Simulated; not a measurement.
# In2N2Ho6, a composed functional: a self-consistent calculation at fixed positions

Program: an electronic-structure code (development build), plane waves with its own PAW datasets. The cell is a slab in vacuum. It was generated, and needn't be a real material.

## Input

Lengths are in Å, energies in eV and positions fractional. Keys for the starting density, mixing and convergence are left out.

```yaml
crystal:
  lattice:
    - [4.908635, 0.0, 0.0]
    - [-0.061023, -4.901608, 0.0]
    - [0.0, 0.0, 24.69952209]
  atoms:
    - { symbol: In, position: [0.010455, 0.01886, 0.34989783] }
    - { symbol: In, position: [0.004468, 0.962162, 0.54411992] }
    - { symbol: "N", position: [0.502386, 0.479349, 0.45101476] }
    - { symbol: "N", position: [0.525056, 0.470854, 0.65586379] }
    - { symbol: Ho, position: [0.522718, 0.990612, 0.44582123] }
    - { symbol: Ho, position: [0.513044, 0.941266, 0.64418062] }
    - { symbol: Ho, position: [0.0166, 0.479025, 0.44750744] }
    - { symbol: Ho, position: [0.043568, 0.464392, 0.64482033] }
    - { symbol: Ho, position: [0.501871, 0.490692, 0.34413621] }
    - { symbol: Ho, position: [0.521454, 0.475937, 0.54567471] }
kpoints:
  mp_grid: { grid: [4, 4, 1], shift: [0.0, 0.5, 0.0] }
magnetization:
  spin_polarized: false
scf:
  occupations: { method: fermi_dirac }
  lower_state_search: "off"
hamiltonian:
  pseudopotentials: { kind: paw }
  xc:
    exchange: { pbe: { weight: 1.0, kappa: 0.935, mu: 0.16 } }
    correlation: lda
efield:
  axis: 3
  dipole_correction: true
basis:
  ecutwfc: 420
```

## Result

- Free energy: -79913.0643 eV per cell, -7991.3064 eV per atom (its zero depends on the PAW datasets)
- Energy extrapolated to zero smearing: -79911.0464 eV per cell
- Valence electrons: 162
- k-points at the start of the run: 8
- Spin: not polarised

Electrons near each atom are the smooth valence density's integral over a sphere (radii in Å: In 1.40, N 1.02, Ho 1.40). The spheres may overlap, only waves up to 11 Å⁻¹ are summed, and the values aren't ionic charges.

| Atom | Electrons |
|---|---|
| In 1 | 11.48 |
| In 2 | 11.55 |
| N 3 | 4.82 |
| N 4 | 4.71 |
| Ho 5 | 19.01 |
| Ho 6 | 19.00 |
| Ho 7 | 19.01 |
| Ho 8 | 18.98 |
| Ho 9 | 18.89 |
| Ho 10 | 19.01 |

Long-wave Fourier components of the smooth valence density, as the integral over the cell of the density times exp(-iG·r), in electrons:

| h k l | d, Å | Re | Im |
|---|---|---|---|
| 0 0 1 | 24.700 | -124 | 3.46 |
| 0 0 2 | 12.350 | 40.4 | -2.81 |
| 0 0 3 | 8.233 | 26.2 | -3.92 |
| 0 0 4 | 6.175 | -35.8 | 14.5 |
| 0 0 5 | 4.940 | 1.36 | -22.6 |
| 1 0 0 | 4.908 | -23.1 | -0.27 |
| 0 1 0 | 4.902 | -23.4 | -2.66 |
| 1 0 1 | 4.814 | 18.2 | 0.37 |
| 1 0 -1 | 4.814 | 15.7 | -1.83 |
| 0 1 1 | 4.808 | 13.7 | 2.60 |
| 0 1 -1 | 4.808 | 20.7 | 1.63 |
| 1 0 2 | 4.561 | -5.23 | 2.48 |
| 1 0 -2 | 4.561 | -2.47 | 3.20 |
| 0 1 2 | 4.556 | 0.38 | -0.59 |

This state isn't known to be the ground state. Spin polarisation was switched off, and a magnetic state may lie much lower.
